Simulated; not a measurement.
# Ag4, r2SCAN0: a self-consistent calculation at fixed positions

Program: an electronic-structure code (development build), plane waves with its own PAW datasets. The cell is a crystal's, with a point defect. It was generated, and needn't be a real material.

## Input

Lengths are in Å, energies in eV and positions fractional. Keys for the starting density, mixing and convergence are left out.

```yaml
crystal:
  lattice:
    - [-0.049172, 0.167655, 3.980448]
    - [3.141579, -3.335167, 1.815051]
    - [3.254468, 3.398884, -1.894503]
  atoms:
    - { symbol: Ag, position: [0.382329, 0.803797, 0.586824] }
    - { symbol: Ag, position: [0.233481, 0.333784, 0.778353] }
    - { symbol: Ag, position: [0.542515, 0.247296, 0.330089] }
    - { symbol: Ag, position: [0.813641, 0.56103, 0.215103] }
kpoints:
  mp_grid: { grid: [3, 3, 3], shift: [0, 0, 0] }
magnetization:
  spin_polarized: false
scf:
  occupations: { method: fermi_dirac, width: 0.0596 }
hamiltonian:
  pseudopotentials: { kind: paw }
  xc: r2scan0
basis:
  ecutwfc: 500
```

## Result

The hybrid ran on the mesh above. Its free energy and density were then corrected to a 5×4×4 mesh, by adding the change that an r2SCAN run showed between the two meshes.

- Free energy: -30411.6406 eV per cell, -7602.9101 eV per atom (its zero depends on the PAW datasets)
- Valence electrons: 76
- k-points at the start of the run: 14
- Spin: not polarised

Electrons near each atom are the smooth valence density's integral over a sphere (radii in Å: Ag 1.40). The spheres may overlap, only waves up to 11 Å⁻¹ are summed, and the values aren't ionic charges.

| Atom | Electrons |
|---|---|
| Ag 1 | 18.05 |
| Ag 2 | 18.09 |
| Ag 3 | 18.20 |
| Ag 4 | 18.16 |

Long-wave Fourier components of the smooth valence density, as its integral over the cell times exp(-iG·r), in electrons:

| h k l | d, Å | Re | Im |
|---|---|---|---|
| 0 0 1 | 4.734 | -15.0 | -5.57 |
| 0 1 0 | 4.637 | -17.1 | -8.67 |
| 1 0 0 | 3.567 | -17.1 | -6.86 |
| 0 1 -1 | 3.442 | -5.95 | -13.4 |
| 1 0 -1 | 3.413 | -17.3 | 3.99 |
| 1 1 0 | 3.334 | -13.2 | -3.40 |
| 1 1 -1 | 3.324 | -13.5 | 6.30 |
| 0 1 1 | 3.197 | -9.61 | 2.29 |
| 1 -1 0 | 2.498 | -3.97 | -9.76 |
| 1 0 1 | 2.496 | 39.7 | 7.11 |
| 1 -1 -1 | 2.396 | 38.2 | -6.83 |
| 0 0 2 | 2.367 | -19.7 | -1.22 |
| 1 1 1 | 2.366 | -5.51 | 0.17 |
| 1 1 -2 | 2.355 | 37.0 | -5.41 |

This state isn't known to be the ground state.
